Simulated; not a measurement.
# Hg4Li2, a composed functional: a self-consistent calculation at fixed positions

Program: an electronic-structure code (development build), plane waves with its own PAW datasets. The cell is a known structure type with other elements put in, then strained and with its atoms displaced. It was generated, and needn't be a real material.

## Input

Lengths are in Å, energies in eV and positions fractional. Keys for the starting density, mixing and convergence are left out.

```yaml
crystal:
  lattice:
    - [-2.322085, 3.584502, 3.945954]
    - [4.596962, 0.00202, -0.029329]
    - [2.325237, 3.683066, -4.033667]
  atoms:
    - { symbol: Hg, position: [0.206515, 0.14275, 0.902248] }
    - { symbol: Hg, position: [0.601707, 0.168197, 0.273575] }
    - { symbol: Hg, position: [0.769703, 0.836018, 0.089394] }
    - { symbol: Hg, position: [0.400436, 0.845812, 0.71848] }
    - { symbol: Li, position: [0.80425, 0.565031, 0.690057] }
    - { symbol: Li, position: [0.193789, 0.462257, 0.277446] }
kpoints:
  mp_grid: { grid: [4, 5, 4], shift: [0.5, 0.5, 0.5] }
magnetization:
  spin_polarized: false
scf:
  occupations: { method: fermi_dirac }
  lower_state_search: "off"
hamiltonian:
  pseudopotentials: { kind: paw }
  xc: { exchange: r2scan, correlation: pbe }
basis:
  ecutwfc: 500
```

## Result

- Free energy: -55714.7633 eV per cell, -9285.7939 eV per atom (its zero depends on the PAW datasets)
- Energy extrapolated to zero smearing: -55714.7147 eV per cell
- Valence electrons: 86
- k-points at the start of the run: 40
- Spin: not polarised

Electrons near each atom are the smooth valence density's integral over a sphere (radii in Å: Hg 1.40, Li 1.40). The spheres may overlap, only waves up to 11 Å⁻¹ are summed, and the values aren't ionic charges.

| Atom | Electrons |
|---|---|
| Hg 1 | 18.73 |
| Hg 2 | 18.72 |
| Hg 3 | 18.78 |
| Hg 4 | 18.72 |
| Li 5 | 2.38 |
| Li 6 | 2.39 |

Long-wave Fourier components of the smooth valence density, as its integral over the cell times exp(-iG·r), in electrons:

| h k l | d, Å | Re | Im |
|---|---|---|---|
| 0 0 1 | 5.429 | 21.3 | 0.47 |
| 1 0 0 | 5.299 | -19.1 | 0.69 |
| 1 -1 -1 | 4.001 | 28.4 | -0.07 |
| 1 0 -1 | 3.974 | -21.4 | -0.46 |
| 0 1 0 | 3.957 | 29.2 | 0.79 |
| 0 1 1 | 3.886 | -0.21 | 3.10 |
| 1 -1 0 | 3.884 | -0.42 | -0.82 |
| 1 0 1 | 3.633 | 37.0 | 1.99 |
| 1 -1 -2 | 2.812 | 19.1 | -0.42 |
| 0 1 -1 | 2.781 | 19.7 | -1.55 |
| 2 -1 -1 | 2.774 | -16.8 | -0.92 |
| 1 1 0 | 2.746 | -16.2 | -2.18 |
| 0 0 2 | 2.714 | -15.5 | -1.19 |
| 0 1 2 | 2.707 | 20.5 | 3.01 |

This state isn't known to be the ground state.
